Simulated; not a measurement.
# Si8Mg4, BLYP: a self-consistent calculation at fixed positions

Program: an electronic-structure code (development build), plane waves with its own PAW datasets. The cell is a known structure type with other elements put in, at an estimated volume. It was generated, and needn't be a real material.

## Input

Lengths are in Å, energies in eV and positions fractional. Keys for the starting density, mixing and convergence are left out.

```yaml
crystal:
  lattice:
    - [5.335379, 0.0, 0.0]
    - [-2.667689, 4.620578, 0.0]
    - [0.0, 0.0, 8.654895]
  atoms:
    - { symbol: Si, position: [0.0, 0.0, 0.0] }
    - { symbol: Si, position: [0.0, 0.0, 0.5] }
    - { symbol: Si, position: [0.82807, 0.65614, 0.25] }
    - { symbol: Si, position: [0.17193, 0.82807, 0.75] }
    - { symbol: Si, position: [0.34386, 0.17193, 0.25] }
    - { symbol: Si, position: [0.17193, 0.34386, 0.75] }
    - { symbol: Si, position: [0.82807, 0.17193, 0.25] }
    - { symbol: Si, position: [0.65614, 0.82807, 0.75] }
    - { symbol: Mg, position: [0.3333, 0.6667, 0.0677] }
    - { symbol: Mg, position: [0.6666, 0.3333, 0.5677] }
    - { symbol: Mg, position: [0.3333, 0.6667, 0.4323] }
    - { symbol: Mg, position: [0.6667, 0.3334, 0.9323] }
kpoints:
  mp_grid: { grid: [4, 4, 2], shift: [0.0, 0.0, 0.0] }
magnetization:
  spin_polarized: false
scf:
  occupations: { method: fermi_dirac, width: 0.0397 }
  lower_state_search: "off"
hamiltonian:
  pseudopotentials: { kind: paw }
  xc: blyp
basis:
  ecutwfc: 420
```

## Result

- Free energy: -12816.8495 eV per cell, -1068.0708 eV per atom (its zero depends on the PAW datasets)
- Energy extrapolated to zero smearing: -12816.8152 eV per cell
- Valence electrons: 72
- k-points at the start of the run: 14
- Spin: not polarised

Electrons near each atom are the smooth valence density's integral over a sphere (radii in Å: Si 1.40, Mg 1.40). The spheres may overlap, only waves up to 11 Å⁻¹ are summed, and the values aren't ionic charges.

| Atom | Electrons |
|---|---|
| Si 1 | 3.28 |
| Si 2 | 3.28 |
| Si 3 | 3.33 |
| Si 4 | 3.33 |
| Si 5 | 3.33 |
| Si 6 | 3.33 |
| Si 7 | 3.33 |
| Si 8 | 3.33 |
| Mg 9 | 8.83 |
| Mg 10 | 8.83 |
| Mg 11 | 8.83 |
| Mg 12 | 8.83 |

Long-wave Fourier components of the smooth valence density, as its integral over the cell times exp(-iG·r), in electrons:

| h k l | d, Å | Re | Im |
|---|---|---|---|
| 0 1 0 | 4.621 | -10.1 | 0.00 |
| 1 0 0 | 4.621 | -10.1 | 0.00 |
| 1 -1 0 | 4.621 | -10.1 | -0.01 |
| 0 0 2 | 4.327 | 12.7 | 0.00 |
| 0 1 1 | 4.076 | 7.53 | 0.00 |
| 0 1 -1 | 4.076 | -7.54 | 0.00 |
| 1 0 1 | 4.076 | -7.53 | 0.00 |
| 1 0 -1 | 4.076 | 7.54 | 0.00 |
| 1 -1 1 | 4.076 | 7.53 | 0.00 |
| 1 -1 -1 | 4.076 | -7.53 | 0.00 |
| 0 1 2 | 3.159 | -7.89 | 0.00 |
| 0 1 -2 | 3.159 | -7.89 | 0.00 |
| 1 0 2 | 3.159 | -7.89 | 0.00 |
| 1 0 -2 | 3.159 | -7.89 | 0.00 |

This state isn't known to be the ground state.
